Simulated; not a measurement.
# Ba12O12, PBE +U: a self-consistent calculation at fixed positions

Program: an electronic-structure code (development build), plane waves with its own PAW datasets. The cell is a crystal's, with a point defect. It was generated, and needn't be a real material.

## Input

Lengths are in Å, energies in eV and positions fractional. Keys for the starting density, mixing and convergence are left out.

```yaml
crystal:
  lattice:
    - [0.0, 5.62159148, 5.62159148]
    - [5.62159148, 0.0, 5.62159148]
    - [8.43238722, 8.43238722, 0.0]
  atoms:
    - { symbol: Ba, position: [0.0, 0.0, 0.0] }
    - { symbol: Ba, position: [0.0, 0.0, 0.333333333] }
    - { symbol: Ba, position: [0.011034016, 0.011034016, 0.659310656] }
    - { symbol: Ba, position: [0.011034016, 0.488965984, 0.007356011] }
    - { symbol: Ba, position: [0.0, 0.5, 0.333333333] }
    - { symbol: Ba, position: [0.011034016, 0.488965984, 0.659310656] }
    - { symbol: Ba, position: [0.488965984, 0.011034016, 0.007356011] }
    - { symbol: Ba, position: [0.5, 0.0, 0.333333333] }
    - { symbol: Ba, position: [0.488965984, 0.011034016, 0.659310656] }
    - { symbol: Ba, position: [0.488965984, 0.488965984, 0.007356011] }
    - { symbol: Ba, position: [0.5, 0.5, 0.333333333] }
    - { symbol: Ba, position: [0.5, 0.5, 0.666666667] }
    - { symbol: O, position: [0.25, 0.25, 0.166666667] }
    - { symbol: O, position: [0.25, 0.25, 0.5] }
    - { symbol: O, position: [0.25, 0.25, 0.833333333] }
    - { symbol: O, position: [0.25, 0.75, 0.166666667] }
    - { symbol: O, position: [0.25, 0.75, 0.5] }
    - { symbol: O, position: [0.25, 0.75, 0.833333333] }
    - { symbol: O, position: [0.75, 0.25, 0.166666667] }
    - { symbol: O, position: [0.75, 0.25, 0.5] }
    - { symbol: O, position: [0.75, 0.25, 0.833333333] }
    - { symbol: O, position: [0.75, 0.75, 0.166666667] }
    - { symbol: O, position: [0.75, 0.75, 0.5] }
    - { symbol: O, position: [0.75, 0.75, 0.833333333], spin: 1.0 }
kpoints:
  mp_grid: { grid: [3, 3, 2], shift: [0.0, 0.0, 0.0] }
magnetization:
  spin_polarized: true
scf:
  occupations: { method: fermi_dirac }
hamiltonian:
  pseudopotentials: { kind: paw }
  xc: pbe
  hubbard:
    projectors: all-electron-ortho-atomic
    sites: [{ species: O, l: p, u_eff: 7.52 }]
basis:
  ecutwfc: 420
total_charge: 1
```

## Result

- Free energy: -78221.2029 eV per cell, -3259.2168 eV per atom (its zero depends on the PAW datasets)
- Energy extrapolated to zero smearing: -78221.2029 eV per cell
- Valence electrons: 191
- k-points at the start of the run: 8
- Spin: collinear
- Total spin moment of the cell: about 1.0 μB

Electrons near each atom are the smooth valence density's integral over a sphere (radii in Å: Ba 1.40, O 0.95). The spheres may overlap, only waves up to 11 Å⁻¹ are summed, and the values aren't ionic charges. The spin moments are the program's own, from other spheres that don't overlap.

| Atom | Electrons | Spin moment, μB |
|---|---|---|
| Ba 1 | 7.36 | 0.00 |
| Ba 2 | 7.36 | 0.00 |
| Ba 3 | 7.36 | 0.00 |
| Ba 4 | 7.36 | 0.00 |
| Ba 5 | 7.35 | 0.00 |
| Ba 6 | 7.36 | 0.00 |
| Ba 7 | 7.36 | 0.00 |
| Ba 8 | 7.35 | 0.00 |
| Ba 9 | 7.36 | 0.00 |
| Ba 10 | 7.36 | 0.00 |
| Ba 11 | 7.36 | 0.00 |
| Ba 12 | 7.36 | 0.00 |
| O 13 | 5.70 | 0.01 |
| O 14 | 5.70 | 0.01 |
| O 15 | 5.66 | 0.00 |
| O 16 | 5.66 | 0.00 |
| O 17 | 5.66 | 0.00 |
| O 18 | 5.66 | 0.00 |
| O 19 | 5.66 | 0.00 |
| O 20 | 5.66 | 0.00 |
| O 21 | 5.66 | 0.00 |
| O 22 | 5.66 | 0.00 |
| O 23 | 5.66 | 0.00 |
| O 24 | 5.43 | 0.93 |

Long-wave Fourier components of the smooth valence density, as its integral over the cell times exp(-iG·r), in electrons:

| h k l | d, Å | Re | Im |
|---|---|---|---|
| 0 0 1 | 9.737 | -1.16 | -2.02 |
| 1 1 1 | 6.885 | 1.38 | 2.38 |
| 0 1 1 | 6.491 | 1.33 | -0.77 |
| 1 0 1 | 6.491 | 1.33 | -0.77 |
| 0 1 0 | 6.491 | 0.00 | -3.39 |
| 1 0 0 | 6.491 | 0.00 | -3.39 |
| 1 1 0 | 5.622 | 0.36 | 0.00 |
| 1 1 2 | 5.622 | -1.51 | 2.61 |
| 0 0 2 | 4.868 | 1.57 | -2.72 |
| 0 1 2 | 4.723 | -0.35 | -0.20 |
| 0 1 -1 | 4.723 | -1.49 | -0.86 |
| 1 0 2 | 4.723 | -0.35 | -0.20 |
| 1 0 -1 | 4.723 | -1.49 | -0.86 |
| 1 1 3 | 3.975 | -0.07 | 0.00 |

This state isn't known to be the ground state.
